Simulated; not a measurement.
# Sr2GeTeO6, r2SCAN: a self-consistent calculation at fixed positions

Program: an electronic-structure code (development build), plane waves with its own PAW datasets. The cell is a known structure type with other elements put in, at an estimated volume. It was generated, and needn't be a real material.

## Input

Lengths are in Å, energies in eV and positions fractional. Keys for the starting density, mixing and convergence are left out.

```yaml
crystal:
  lattice:
    - [2.75924, 4.779141, 0.0]
    - [-2.75924, 4.779141, 0.0]
    - [0.0, -3.186094, 5.278047]
  atoms:
    - { symbol: Sr, position: [0.30167, 0.30167, 0.90501] }
    - { symbol: Sr, position: [0.03233, 0.03233, 0.09699] }
    - { symbol: Ge, position: [0.50701, 0.50701, 0.52103] }
    - { symbol: Te, position: [0.82695, 0.82695, 0.48085] }
    - { symbol: O, position: [0.873, 0.617, 0.725] }
    - { symbol: O, position: [0.235, 0.873, 0.725] }
    - { symbol: O, position: [0.617, 0.235, 0.725] }
    - { symbol: O, position: [0.103, 0.455, 0.275] }
    - { symbol: O, position: [0.717, 0.103, 0.275] }
    - { symbol: O, position: [0.455, 0.717, 0.275] }
kpoints:
  mp_grid: { grid: [4, 4, 4], shift: [0.0, 0.0, 0.0] }
magnetization:
  spin_polarized: false
scf:
  occupations: { method: gaussian, width: 0.0653 }
  lower_state_search: "off"
hamiltonian:
  pseudopotentials: { kind: paw }
  xc: r2scan
basis:
  ecutwfc: 500
```

## Result

- Free energy: -21822.1081 eV per cell, -2182.2108 eV per atom (its zero depends on the PAW datasets)
- Energy extrapolated to zero smearing: -21822.1081 eV per cell
- Valence electrons: 86
- k-points at the start of the run: 14
- Spin: not polarised

Electrons near each atom are the smooth valence density's integral over a sphere (radii in Å: Sr 1.40, Ge 1.40, Te 1.40, O 0.95). The spheres may overlap, only waves up to 11 Å⁻¹ are summed, and the values aren't ionic charges.

| Atom | Electrons |
|---|---|
| Sr 1 | 8.32 |
| Sr 2 | 8.35 |
| Ge 3 | 12.99 |
| Te 4 | 14.26 |
| O 5 | 5.72 |
| O 6 | 5.72 |
| O 7 | 5.72 |
| O 8 | 5.73 |
| O 9 | 5.73 |
| O 10 | 5.73 |

Long-wave Fourier components of the smooth valence density, as its integral over the cell times exp(-iG·r), in electrons:

| h k l | d, Å | Re | Im |
|---|---|---|---|
| 0 0 1 | 5.278 | -17.5 | -0.06 |
| 0 1 0 | 4.575 | -2.98 | 5.98 |
| 1 0 0 | 4.575 | -2.98 | 5.98 |
| 1 1 -1 | 4.575 | -2.98 | -5.98 |
| 0 1 -1 | 4.091 | 6.95 | -12.3 |
| 1 0 -1 | 4.091 | 6.95 | -12.3 |
| 1 1 0 | 4.091 | 6.95 | 12.3 |
| 0 1 1 | 3.049 | 9.50 | -16.9 |
| 1 1 -2 | 3.049 | 9.50 | 16.9 |
| 1 0 1 | 3.049 | 9.50 | -16.9 |
| 1 2 -1 | 2.759 | 13.8 | 0.08 |
| 1 -1 0 | 2.759 | 13.8 | 0.08 |
| 2 1 -1 | 2.759 | 13.8 | -0.08 |
| 0 1 -2 | 2.640 | -4.12 | 6.10 |

This state isn't known to be the ground state.
